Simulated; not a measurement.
# InAg2Nd, PBE: a self-consistent calculation at fixed positions

Program: an electronic-structure code (development build), plane waves with its own PAW datasets. The cell is a known structure type with other elements put in, then strained and with its atoms displaced. It was generated, and needn't be a real material.

## Input

Lengths are in Å, energies in eV and positions fractional. Keys for the starting density, mixing and convergence are left out.

```yaml
crystal:
  lattice:
    - [-0.026066, 3.526175, 3.533199]
    - [3.459548, -0.023902, 3.531035]
    - [3.448225, 3.512688, -0.01258]
  atoms:
    - { symbol: In, position: [0.001306, 0.08106, 0.926463] }
    - { symbol: Ag, position: [0.233247, 0.268133, 0.260981] }
    - { symbol: Ag, position: [0.748621, 0.766149, 0.713218] }
    - { symbol: Nd, position: [0.51334, 0.483176, 0.507679] }
kpoints:
  mp_grid: { grid: [5, 5, 5], shift: [0.5, 0.5, 0.0] }
magnetization:
  spin_polarized: false
scf:
  occupations: { method: fermi_dirac }
  lower_state_search: "off"
hamiltonian:
  pseudopotentials: { kind: paw }
  xc: pbe
basis:
  ecutwfc: 420
```

## Result

- Free energy: -28109.1642 eV per cell, -7027.2911 eV per atom (its zero depends on the PAW datasets)
- Energy extrapolated to zero smearing: -28108.8514 eV per cell
- Valence electrons: 65
- k-points at the start of the run: 63
- Spin: not polarised

Electrons near each atom are the smooth valence density's integral over a sphere (radii in Å: In 1.40, Ag 1.40, Nd 1.40). The spheres may overlap, only waves up to 11 Å⁻¹ are summed, and the values aren't ionic charges.

| Atom | Electrons |
|---|---|
| In 1 | 11.53 |
| Ag 2 | 18.16 |
| Ag 3 | 18.15 |
| Nd 4 | 11.60 |

Long-wave Fourier components of the smooth valence density, as its integral over the cell times exp(-iG·r), in electrons:

| h k l | d, Å | Re | Im |
|---|---|---|---|
| 1 0 0 | 4.071 | 2.01 | 0.76 |
| 0 1 0 | 4.068 | -0.80 | -5.54 |
| 0 0 1 | 4.050 | -4.92 | 4.27 |
| 1 1 1 | 4.031 | 3.76 | -0.19 |
| 1 1 0 | 3.538 | -12.7 | -2.66 |
| 1 0 1 | 3.531 | -12.1 | -1.12 |
| 0 1 1 | 3.467 | -11.2 | 0.78 |
| 0 1 -1 | 2.503 | 29.5 | -8.41 |
| 2 1 1 | 2.496 | 32.6 | 0.94 |
| 1 -1 0 | 2.487 | 31.5 | 5.57 |
| 1 0 -1 | 2.482 | 31.5 | -3.48 |
| 1 2 1 | 2.471 | 31.2 | -4.55 |
| 1 1 2 | 2.461 | 30.9 | 4.35 |
| 1 -1 1 | 2.133 | -2.36 | 4.71 |

This state isn't known to be the ground state.
